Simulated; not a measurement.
# P3Ag3Eu3, PBE: a self-consistent calculation at fixed positions

Program: an electronic-structure code (development build), plane waves with its own PAW datasets. The cell is a known structure type with other elements put in, then strained and with its atoms displaced. It was generated, and needn't be a real material.

## Input

Lengths are in Å, energies in eV and positions fractional. Keys for the starting density, mixing and convergence are left out.

```yaml
crystal:
  lattice:
    - [7.311033, 0.004613, 0.016098]
    - [-3.651522, 6.337397, -0.019445]
    - [0.009538, -0.007796, 4.342574]
  atoms:
    - { symbol: P, position: [0.305814, 0.639002, 0.973996] }
    - { symbol: P, position: [0.65559, 0.306129, 0.917882] }
    - { symbol: Ag, position: [0.258559, 0.023045, 0.987459] }
    - { symbol: Ag, position: [0.779513, 0.755481, 0.053614] }
    - { symbol: Ag, position: [0.018353, 0.231203, 0.99803] }
    - { symbol: Eu, position: [0.570441, 0.005545, 0.504474] }
    - { symbol: Eu, position: [0.403873, 0.379227, 0.486653] }
    - { symbol: Eu, position: [0.007939, 0.57635, 0.502503] }
    - { symbol: P, position: [0.064226, 0.046715, 0.526064] }
kpoints:
  mp_grid: { grid: [3, 3, 4], shift: [0.0, 0.0, 0.5] }
magnetization:
  spin_polarized: false
scf:
  occupations: { method: fermi_dirac }
  lower_state_search: "off"
hamiltonian:
  pseudopotentials: { kind: paw }
  xc: pbe
basis:
  ecutwfc: 420
```

## Result

- Free energy: -51323.8817 eV per cell, -5702.6535 eV per atom (its zero depends on the PAW datasets)
- Energy extrapolated to zero smearing: -51322.6112 eV per cell
- Valence electrons: 123
- k-points at the start of the run: 18
- Spin: not polarised

Electrons near each atom are the smooth valence density's integral over a sphere (radii in Å: P 1.39, Ag 1.40, Eu 1.40). The spheres may overlap, only waves up to 11 Å⁻¹ are summed, and the values aren't ionic charges.

| Atom | Electrons |
|---|---|
| P 1 | 4.39 |
| P 2 | 4.52 |
| Ag 3 | 18.18 |
| Ag 4 | 17.94 |
| Ag 5 | 18.11 |
| Eu 6 | 14.77 |
| Eu 7 | 14.90 |
| Eu 8 | 14.74 |
| P 9 | 4.61 |

Long-wave Fourier components of the smooth valence density, as its integral over the cell times exp(-iG·r), in electrons:

| h k l | d, Å | Re | Im |
|---|---|---|---|
| 0 1 0 | 6.340 | 10.5 | -8.07 |
| 1 0 0 | 6.337 | 8.74 | -7.06 |
| 1 -1 0 | 6.330 | 9.95 | -5.75 |
| 0 0 1 | 4.343 | 10.8 | -1.57 |
| 1 1 0 | 3.661 | -27.3 | -3.37 |
| 1 -2 0 | 3.657 | -14.5 | -1.94 |
| 2 -1 0 | 3.655 | -10.4 | 7.96 |
| 1 -1 1 | 3.590 | 22.8 | -6.10 |
| 0 1 -1 | 3.589 | 12.8 | -0.67 |
| 1 0 1 | 3.586 | 24.0 | -0.54 |
| 1 0 -1 | 3.579 | 14.9 | 0.61 |
| 0 1 1 | 3.577 | 23.4 | 2.30 |
| 1 -1 -1 | 3.572 | 21.3 | 6.76 |
| 0 2 0 | 3.170 | 2.70 | -6.71 |

This state isn't known to be the ground state.
